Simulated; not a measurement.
# C8N2Br4Os2, PBE: a self-consistent calculation at fixed positions

Program: an electronic-structure code (development build), plane waves with its own PAW datasets. The cell is a crystal's, with a point defect. It was generated, and needn't be a real material.

## Input

Lengths are in Å, energies in eV and positions fractional. Keys for the starting density, mixing and convergence are left out.

```yaml
crystal:
  lattice:
    - [-0.083492, 6.878622, 0.104516]
    - [6.887145, -3.525056, -0.06337]
    - [-2.055339, 3.340296, -8.17722]
  atoms:
    - { symbol: C, position: [0.869909, 0.859474, 0.127259] }
    - { symbol: "N", position: [0.120873, 0.122184, 0.881969] }
    - { symbol: C, position: [0.866082, 0.015562, 0.289817] }
    - { symbol: C, position: [0.138279, 0.995488, 0.708544] }
    - { symbol: C, position: [0.767183, 0.641789, 0.123305] }
    - { symbol: C, position: [0.228985, 0.34441, 0.881259] }
    - { symbol: C, position: [0.751639, 0.907324, 0.026381] }
    - { symbol: C, position: [0.874091, 0.090758, 0.969635] }
    - { symbol: C, position: [0.240938, 0.103995, 0.981937] }
    - { symbol: "N", position: [0.124236, 0.895711, 0.016972] }
    - { symbol: Br, position: [0.151985, 0.620806, 0.328533] }
    - { symbol: Br, position: [0.842253, 0.359507, 0.677195] }
    - { symbol: Os, position: [0.266346, 0.507662, 0.493595] }
    - { symbol: Os, position: [0.736561, 0.494388, 0.493252] }
    - { symbol: Br, position: [0.448433, 0.241673, 0.346161] }
    - { symbol: Br, position: [0.535669, 0.753497, 0.652326] }
kpoints:
  mp_grid: { grid: [3, 3, 3], shift: [0.0, 0.0, 0.0] }
magnetization:
  spin_polarized: false
scf:
  occupations: { method: fermi_dirac }
  lower_state_search: "off"
hamiltonian:
  pseudopotentials: { kind: paw }
  xc: pbe
basis:
  ecutwfc: 420
```

## Result

- Free energy: -36638.8795 eV per cell, -2289.9300 eV per atom (its zero depends on the PAW datasets)
- Energy extrapolated to zero smearing: -36638.5810 eV per cell
- Valence electrons: 102
- k-points at the start of the run: 14
- Spin: not polarised

Electrons near each atom are the smooth valence density's integral over a sphere (radii in Å: C 1.06, N 1.02, Br 1.40, Os 1.40). The spheres may overlap, only waves up to 11 Å⁻¹ are summed, and the values aren't ionic charges.

| Atom | Electrons |
|---|---|
| C 1 | 4.42 |
| N 2 | 5.46 |
| C 3 | 3.35 |
| C 4 | 3.37 |
| C 5 | 3.40 |
| C 6 | 3.35 |
| C 7 | 3.82 |
| C 8 | 3.95 |
| C 9 | 3.84 |
| N 10 | 4.77 |
| Br 11 | 6.05 |
| Br 12 | 5.94 |
| Os 13 | 14.51 |
| Os 14 | 14.42 |
| Br 15 | 6.06 |
| Br 16 | 6.07 |

Long-wave Fourier components of the smooth valence density, as its integral over the cell times exp(-iG·r), in electrons:

| h k l | d, Å | Re | Im |
|---|---|---|---|
| 0 0 1 | 8.230 | -16.8 | -0.67 |
| 0 1 0 | 6.649 | -14.8 | -0.51 |
| 1 -1 1 | 5.955 | 9.63 | -1.29 |
| 1 0 0 | 5.925 | 9.51 | -1.62 |
| 0 1 -1 | 5.899 | 34.5 | -2.09 |
| 1 -1 0 | 5.639 | 15.0 | -0.57 |
| 1 0 1 | 5.433 | 17.5 | -0.33 |
| 0 1 1 | 4.661 | 43.3 | 2.09 |
| 1 0 -1 | 4.359 | 9.40 | -1.50 |
| 1 -1 2 | 4.285 | 7.03 | 0.09 |
| 0 0 2 | 4.115 | 23.2 | 2.81 |
| 1 -1 -1 | 3.946 | 16.8 | -1.60 |
| 0 1 -2 | 3.941 | -28.2 | 2.18 |
| 1 -2 1 | 3.842 | -0.67 | 1.03 |

This state isn't known to be the ground state.
